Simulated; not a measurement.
# Fe2K2S4, r2SCAN +U: a self-consistent calculation at fixed positions

Program: an electronic-structure code (development build), plane waves with its own PAW datasets. The cell matches entry 1008338 of the Crystallography Open Database, at 1.019 times its volume per atom.

## Input

Lengths are in Å, energies in eV and positions fractional. Keys for the starting density, mixing and convergence are left out.

```yaml
crystal:
  lattice:
    - [3.56476754, 5.68782715, 0.0]
    - [3.56476754, -5.68782715, 0.0]
    - [2.13857873, 0.0, -4.98968826]
  atoms:
    - { symbol: Fe, position: [0.99668, 0.00332, 0.75] }
    - { symbol: Fe, position: [0.00332, 0.99668, 0.25] }
    - { symbol: K, position: [0.3572, 0.6428, 0.75] }
    - { symbol: K, position: [0.6428, 0.3572, 0.25] }
    - { symbol: S, position: [0.3058, 0.0862, 0.8932] }
    - { symbol: S, position: [0.9138, 0.6942, 0.6068] }
    - { symbol: S, position: [0.6942, 0.9138, 0.1068] }
    - { symbol: S, position: [0.0862, 0.3058, 0.3932] }
kpoints:
  mp_grid: { grid: [3, 3, 4], shift: [0.5, 0.5, 0.5] }
magnetization:
  spin_polarized: true
scf:
  occupations: { method: fermi_dirac }
hamiltonian:
  pseudopotentials: { kind: paw }
  xc: r2scan
  hubbard: { projectors: atomic, sites: [{ species: Fe, l: d, u_eff: 5.51 }] }
basis:
  ecutwfc: 500
```

## Result

- Free energy: -15682.3280 eV per cell, -1960.2910 eV per atom (its zero depends on the PAW datasets)
- Energy extrapolated to zero smearing: -15682.3278 eV per cell
- Valence electrons: 74
- k-points at the start of the run: 18 (the crystal's symmetry wasn't imposed)
- Spin: collinear
- Total spin moment of the cell: about 0.0 μB

Electrons near each atom are the smooth valence density's integral over a sphere (radii in Å: Fe 1.40, K 1.40, S 1.32). The spheres may overlap, only waves up to 11 Å⁻¹ are summed, and the values aren't ionic charges. The spin moments are the program's own, from other spheres that don't overlap.

| Atom | Electrons | Spin moment, μB |
|---|---|---|
| Fe 1 | 15.72 | -3.56 |
| Fe 2 | 15.72 | 3.56 |
| K 3 | 7.81 | 0.00 |
| K 4 | 7.81 | 0.00 |
| S 5 | 5.43 | -0.01 |
| S 6 | 5.43 | -0.01 |
| S 7 | 5.43 | 0.01 |
| S 8 | 5.43 | 0.01 |

Long-wave Fourier components of the smooth valence density, as its integral over the cell times exp(-iG·r), in electrons:

| h k l | d, Å | Re | Im |
|---|---|---|---|
| 1 -1 0 | 5.688 | 28.9 | 0.00 |
| 0 1 0 | 5.678 | 24.2 | 0.00 |
| 1 0 0 | 5.678 | 24.2 | 0.00 |
| 0 1 1 | 4.609 | -3.97 | 0.00 |
| 1 0 1 | 4.609 | 3.97 | 0.00 |
| 1 -1 1 | 3.751 | -3.79 | 0.00 |
| 1 -1 -1 | 3.751 | 3.79 | 0.00 |
| 1 -2 0 | 3.282 | 31.2 | 0.00 |
| 2 -1 0 | 3.282 | 31.2 | 0.00 |
| 1 1 0 | 3.276 | 25.1 | 0.00 |
| 0 1 -1 | 3.240 | 15.2 | 0.00 |
| 1 0 -1 | 3.240 | -15.2 | 0.00 |
| 1 -2 -1 | 3.030 | 2.04 | 0.00 |
| 2 -1 1 | 3.030 | -2.04 | 0.00 |

This state isn't known to be the ground state.
